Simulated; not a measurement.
# SeAs, r2SCAN: a self-consistent calculation at fixed positions

Program: an electronic-structure code (development build), plane waves with its own PAW datasets. The cell is a known structure type with other elements put in, then strained and with its atoms displaced. It was generated, and needn't be a real material.

## Input

Lengths are in Å, energies in eV and positions fractional. Keys for the starting density, mixing and convergence are left out.

```yaml
crystal:
  lattice:
    - [0.000414, 2.949801, 3.043941]
    - [3.03343, -0.056815, 3.101169]
    - [2.935354, 2.908953, 0.041262]
  atoms:
    - { symbol: Se, position: [0.011343, 0.015147, 0.977744] }
    - { symbol: As, position: [0.456045, 0.518194, 0.511185] }
kpoints:
  mp_grid: { grid: [5, 5, 5], shift: [0.5, 0.5, 0.5] }
magnetization:
  spin_polarized: false
scf:
  occupations: { method: methfessel_paxton, width: 0.0582 }
  lower_state_search: "off"
hamiltonian:
  pseudopotentials: { kind: paw }
  xc: r2scan
basis:
  ecutwfc: 500
```

## Result

- Free energy: -10341.8982 eV per cell, -5170.9491 eV per atom (its zero depends on the PAW datasets)
- Energy extrapolated to zero smearing: -10341.8982 eV per cell
- Valence electrons: 31
- k-points at the start of the run: 63
- Spin: not polarised

Electrons near each atom are the smooth valence density's integral over a sphere (radii in Å: Se 1.40, As 1.40). The spheres may overlap, only waves up to 11 Å⁻¹ are summed, and the values aren't ionic charges.

| Atom | Electrons |
|---|---|
| Se 1 | 14.72 |
| As 2 | 13.53 |

Long-wave Fourier components of the smooth valence density, as its integral over the cell times exp(-iG·r), in electrons:

| h k l | d, Å | Re | Im |
|---|---|---|---|
| 0 1 0 | 3.542 | 0.98 | 0.12 |
| 1 0 0 | 3.455 | 1.34 | -3.77 |
| 1 1 1 | 3.452 | 0.98 | -1.29 |
| 0 0 1 | 3.391 | 0.86 | 2.37 |
| 1 1 0 | 3.051 | 20.7 | -0.20 |
| 0 1 1 | 2.982 | 20.5 | -1.33 |
| 1 0 1 | 2.957 | 20.3 | 2.74 |
| 1 2 1 | 2.168 | 16.0 | -1.19 |
| 1 -1 0 | 2.135 | 15.3 | 3.08 |
| 0 1 -1 | 2.128 | 15.6 | -2.25 |
| 2 1 1 | 2.118 | 15.2 | 1.91 |
| 1 0 -1 | 2.099 | 15.0 | 0.83 |
| 1 1 2 | 2.066 | 15.3 | 1.06 |
| 1 2 0 | 1.855 | 0.34 | -2.12 |

This state isn't known to be the ground state.
